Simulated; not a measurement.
# Lu2LaHg2, PBE: a self-consistent calculation at fixed positions

Program: an electronic-structure code (development build), plane waves with its own PAW datasets. The cell is a known structure type with other elements put in, then strained and with its atoms displaced. It was generated, and needn't be a real material.

## Input

Lengths are in Å, energies in eV and positions fractional. Keys for the starting density, mixing and convergence are left out.

```yaml
crystal:
  lattice:
    - [-0.060932, 4.900923, -0.045951]
    - [4.802544, -0.060932, -0.063662]
    - [2.452498, 2.47896, -6.398189]
  atoms:
    - { symbol: Lu, position: [0.696688, 0.208071, 0.516111] }
    - { symbol: Lu, position: [0.224354, 0.72851, 0.509922] }
    - { symbol: La, position: [0.999014, 0.008099, 0.990594] }
    - { symbol: Hg, position: [0.381441, 0.43092, 0.251278] }
    - { symbol: Hg, position: [0.601943, 0.606639, 0.765613] }
kpoints:
  mp_grid: { grid: [4, 4, 3], shift: [0.5, 0.5, 0.5] }
magnetization:
  spin_polarized: false
scf:
  occupations: { method: fermi_dirac }
  lower_state_search: "off"
hamiltonian:
  pseudopotentials: { kind: paw }
  xc: pbe
basis:
  ecutwfc: 420
```

## Result

- Free energy: -63342.6261 eV per cell, -12668.5252 eV per atom (its zero depends on the PAW datasets)
- Energy extrapolated to zero smearing: -63342.5303 eV per cell
- Valence electrons: 101
- k-points at the start of the run: 24
- Spin: not polarised

Electrons near each atom are the smooth valence density's integral over a sphere (radii in Å: Lu 1.40, La 1.40, Hg 1.40). The spheres may overlap, only waves up to 11 Å⁻¹ are summed, and the values aren't ionic charges.

| Atom | Electrons |
|---|---|
| Lu 1 | 22.89 |
| Lu 2 | 22.91 |
| La 3 | 8.08 |
| Hg 4 | 18.74 |
| Hg 5 | 18.76 |

Long-wave Fourier components of the smooth valence density, as its integral over the cell times exp(-iG·r), in electrons:

| h k l | d, Å | Re | Im |
|---|---|---|---|
| 0 0 1 | 6.341 | -34.9 | 4.12 |
| 1 0 1 | 4.600 | -12.2 | 0.96 |
| 1 0 0 | 4.541 | -21.6 | -2.12 |
| 0 1 1 | 4.529 | -12.9 | 2.95 |
| 0 1 0 | 4.450 | -17.9 | 3.44 |
| 1 -1 0 | 3.473 | -4.88 | 3.15 |
| 1 1 1 | 3.386 | -2.97 | -16.0 |
| 1 0 2 | 3.231 | 21.5 | -0.64 |
| 0 1 2 | 3.215 | 25.9 | -4.45 |
| 1 0 -1 | 3.171 | 23.5 | 2.62 |
| 0 0 2 | 3.170 | 13.2 | -2.50 |
| 0 1 -1 | 3.132 | 13.9 | -2.13 |
| 1 -1 -1 | 3.053 | 35.9 | 3.94 |
| 1 -1 1 | 3.039 | 43.0 | -0.13 |

This state isn't known to be the ground state.
